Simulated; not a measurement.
# Pb2Tl4Zr2S7, PBE: a self-consistent calculation at fixed positions

Program: an electronic-structure code (development build), plane waves with its own PAW datasets. The cell is a crystal's, with a point defect. It was generated, and needn't be a real material.

## Input

Lengths are in Å, energies in eV and positions fractional. Keys for the starting density, mixing and convergence are left out.

```yaml
crystal:
  lattice:
    - [-0.081905, 8.077169, 0.056109]
    - [7.810339, -4.115638, -0.066862]
    - [2.25238, -0.065601, -6.357721]
  atoms:
    - { symbol: Pb, position: [0.62512, 0.001962, 0.750079] }
    - { symbol: Pb, position: [0.384881, 0.998154, 0.255349] }
    - { symbol: Tl, position: [0.627376, 0.501522, 0.759847] }
    - { symbol: Tl, position: [0.125551, 0.501725, 0.7317] }
    - { symbol: Tl, position: [0.376408, 0.503467, 0.226957] }
    - { symbol: Tl, position: [0.876508, 0.495981, 0.274645] }
    - { symbol: Zr, position: [0.12203, 0.001869, 0.741592] }
    - { symbol: Zr, position: [0.867518, 0.998885, 0.252769] }
    - { symbol: S, position: [0.204112, 0.192213, 0.994929] }
    - { symbol: S, position: [0.011656, 0.813137, 0.494067] }
    - { symbol: S, position: [0.801552, 0.807399, 0.992724] }
    - { symbol: S, position: [0.991797, 0.192962, 0.500031] }
    - { symbol: S, position: [0.445607, 0.210465, 0.537759] }
    - { symbol: S, position: [0.236736, 0.786277, 0.965249] }
    - { symbol: S, position: [0.554959, 0.787013, 0.466391] }
kpoints:
  mp_grid: { grid: [3, 3, 3], shift: [0.0, 0.5, 0.5] }
magnetization:
  spin_polarized: false
scf:
  occupations: { method: fermi_dirac }
  lower_state_search: "off"
hamiltonian:
  pseudopotentials: { kind: paw }
  xc: pbe
basis:
  ecutwfc: 420
```

## Result

- Free energy: -84282.7098 eV per cell, -5618.8473 eV per atom (its zero depends on the PAW datasets)
- Energy extrapolated to zero smearing: -84282.6439 eV per cell
- Valence electrons: 146
- k-points at the start of the run: 14
- Spin: not polarised

Electrons near each atom are the smooth valence density's integral over a sphere (radii in Å: Pb 1.40, Tl 1.40, Zr 1.40, S 1.32). The spheres may overlap, only waves up to 11 Å⁻¹ are summed, and the values aren't ionic charges.

| Atom | Electrons |
|---|---|
| Pb 1 | 11.90 |
| Pb 2 | 11.88 |
| Tl 3 | 11.17 |
| Tl 4 | 11.15 |
| Tl 5 | 11.16 |
| Tl 6 | 11.16 |
| Zr 7 | 10.02 |
| Zr 8 | 9.91 |
| S 9 | 5.33 |
| S 10 | 5.36 |
| S 11 | 5.35 |
| S 12 | 5.38 |
| S 13 | 5.34 |
| S 14 | 5.29 |
| S 15 | 5.35 |

Long-wave Fourier components of the smooth valence density, as its integral over the cell times exp(-iG·r), in electrons:

| h k l | d, Å | Re | Im |
|---|---|---|---|
| 0 1 0 | 7.310 | 10.9 | 5.20 |
| 1 -1 0 | 7.112 | 5.76 | -0.51 |
| 1 0 0 | 7.026 | 0.76 | -4.25 |
| 0 0 1 | 6.346 | -6.61 | 1.61 |
| 0 1 1 | 5.877 | -0.30 | 5.00 |
| 1 -1 -1 | 5.215 | 3.62 | -0.79 |
| 1 0 1 | 5.108 | -1.76 | -3.95 |
| 1 0 -1 | 4.392 | -0.47 | -5.17 |
| 1 -1 1 | 4.367 | 4.41 | 0.20 |
| 1 -2 0 | 4.199 | 0.46 | 3.37 |
| 0 1 -1 | 4.147 | -2.58 | 3.68 |
| 1 1 0 | 4.146 | -6.21 | -0.14 |
| 1 -2 -1 | 4.112 | -0.43 | 3.01 |
| 2 -1 0 | 4.038 | -0.07 | 3.36 |

This state isn't known to be the ground state.
